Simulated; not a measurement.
# Ag3Y3As3, r2SCAN: a self-consistent calculation at fixed positions

Program: an electronic-structure code (development build), plane waves with its own PAW datasets. The cell is a known structure type with other elements put in, then strained and with its atoms displaced. It was generated, and needn't be a real material.

## Input

Lengths are in Å, energies in eV and positions fractional. Keys for the starting density, mixing and convergence are left out.

```yaml
crystal:
  lattice:
    - [7.102981, -0.126413, 0.113134]
    - [-3.660967, 6.828099, 0.176632]
    - [0.067058, 0.159606, 4.450228]
  atoms:
    - { symbol: Ag, position: [0.226977, 0.041753, 0.996802] }
    - { symbol: Ag, position: [0.726925, 0.762511, 0.990058] }
    - { symbol: Ag, position: [0.985604, 0.239654, 0.044686] }
    - { symbol: "Y", position: [0.583521, 0.982184, 0.511166] }
    - { symbol: "Y", position: [0.395993, 0.417399, 0.507875] }
    - { symbol: "Y", position: [0.977505, 0.590648, 0.54687] }
    - { symbol: As, position: [0.317423, 0.654592, 0.017749] }
    - { symbol: As, position: [0.700434, 0.378289, 0.983136] }
    - { symbol: As, position: [0.000507, 0.969763, 0.506152] }
kpoints:
  mp_grid: { grid: [3, 3, 4], shift: [0.5, 0.0, 0.5] }
magnetization:
  spin_polarized: false
scf:
  occupations: { method: fermi_dirac }
  lower_state_search: "off"
hamiltonian:
  pseudopotentials: { kind: paw }
  xc: r2scan
basis:
  ecutwfc: 500
```

## Result

- Free energy: -48990.4172 eV per cell, -5443.3797 eV per atom (its zero depends on the PAW datasets)
- Energy extrapolated to zero smearing: -48990.3055 eV per cell
- Valence electrons: 135
- k-points at the start of the run: 18
- Spin: not polarised

Electrons near each atom are the smooth valence density's integral over a sphere (radii in Å: Ag 1.40, Y 1.40, As 1.40). The spheres may overlap, only waves up to 11 Å⁻¹ are summed, and the values aren't ionic charges.

| Atom | Electrons |
|---|---|
| Ag 1 | 18.08 |
| Ag 2 | 18.11 |
| Ag 3 | 18.05 |
| Y 4 | 8.70 |
| Y 5 | 8.73 |
| Y 6 | 8.89 |
| As 7 | 14.10 |
| As 8 | 14.13 |
| As 9 | 14.14 |

Long-wave Fourier components of the smooth valence density, as its integral over the cell times exp(-iG·r), in electrons:

| h k l | d, Å | Re | Im |
|---|---|---|---|
| 0 1 0 | 6.749 | 8.49 | 1.31 |
| 1 -1 0 | 6.376 | 18.4 | 2.67 |
| 1 0 0 | 6.192 | 15.0 | 2.38 |
| 0 0 1 | 4.440 | 36.6 | 0.47 |
| 1 -2 0 | 3.863 | 23.1 | -12.4 |
| 0 1 1 | 3.837 | -9.36 | -5.95 |
| 1 1 0 | 3.740 | 9.42 | -19.7 |
| 1 0 1 | 3.718 | -4.23 | -0.75 |
| 1 -1 -1 | 3.651 | -6.55 | 4.59 |
| 1 -1 1 | 3.637 | 7.82 | 4.95 |
| 0 1 -1 | 3.594 | -1.58 | -3.66 |
| 2 -1 0 | 3.549 | 8.39 | 2.64 |
| 1 0 -1 | 3.508 | 1.33 | 3.65 |
| 0 2 0 | 3.374 | 2.46 | -0.70 |

This state isn't known to be the ground state.
